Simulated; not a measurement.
# Si2Cu2Lu2, r2SCAN with spin-orbit coupling: a self-consistent calculation at fixed positions

Program: an electronic-structure code (development build), plane waves with its own PAW datasets. The cell is strained, with displaced atoms. It was generated, and needn't be a real material.

## Input

Lengths are in Å, energies in eV and positions fractional. Keys for the starting density, mixing and convergence are left out.

```yaml
crystal:
  lattice:
    - [2.089906, 3.611253, 0.069255]
    - [-2.069436, 3.599435, 0.007033]
    - [0.106063, 0.075079, 6.994508]
  atoms:
    - { symbol: Si, position: [0.376276, 0.354308, 0.718206] }
    - { symbol: Si, position: [0.645228, 0.64678, 0.262245] }
    - { symbol: Cu, position: [0.323116, 0.33132, 0.264725], spin: 1, spin_axis: [0.01516, 0.01073, 0.99983] }
    - { symbol: Cu, position: [0.638105, 0.688364, 0.739282], spin: 1, spin_axis: [0.01516, 0.01073, 0.99983] }
    - { symbol: Lu, position: [0.978457, 0.06481, 0.974054] }
    - { symbol: Lu, position: [0.989411, 0.006763, 0.48966] }
kpoints:
  mp_grid: { grid: [5, 5, 3], shift: [0.0, 0.0, 0.5] }
magnetization:
  noncollinear: true
  spin_orbit: true
scf:
  occupations: { method: fermi_dirac }
hamiltonian:
  pseudopotentials: { kind: paw_fr }
  xc: r2scan
basis:
  ecutwfc: 500
```

## Result

- Free energy: -43977.9376 eV per cell, -7329.6563 eV per atom (its zero depends on the PAW datasets)
- Energy extrapolated to zero smearing: -43977.9062 eV per cell
- Valence electrons: 96
- k-points at the start of the run: 75
- Spin: spinor wavefunctions, with every site's spin moment under 0.01 μB

Electrons near each atom are the smooth valence density's integral over a sphere (radii in Å: Si 1.40, Cu 1.40, Lu 1.40). The spheres may overlap, only waves up to 11 Å⁻¹ are summed, and the values aren't ionic charges.

| Atom | Electrons |
|---|---|
| Si 1 | 3.66 |
| Si 2 | 3.53 |
| Cu 3 | 18.86 |
| Cu 4 | 18.94 |
| Lu 5 | 22.84 |
| Lu 6 | 23.03 |

Long-wave Fourier components of the smooth valence density, as the integral over the cell of the density times exp(-iG·r), in electrons:

| h k l | d, Å | Re | Im |
|---|---|---|---|
| 0 0 1 | 6.991 | -4.05 | 2.21 |
| 1 0 0 | 3.610 | 18.2 | 1.88 |
| 1 1 0 | 3.605 | 20.4 | -5.55 |
| 0 1 0 | 3.594 | 20.5 | -7.46 |
| 0 0 2 | 3.495 | 2.39 | 8.81 |
| 1 0 1 | 3.257 | -22.1 | 0.30 |
| 1 1 1 | 3.232 | 24.3 | -2.22 |
| 0 1 -1 | 3.216 | 23.4 | -8.99 |
| 1 1 -1 | 3.177 | -23.4 | -8.90 |
| 0 1 1 | 3.176 | -24.1 | -2.61 |
| 1 0 -1 | 3.161 | 24.3 | 3.23 |
| 1 0 2 | 2.558 | 47.6 | 11.7 |
| 1 1 2 | 2.536 | 41.0 | 3.56 |
| 0 1 -2 | 2.525 | 35.0 | -13.3 |

This state isn't known to be the ground state.
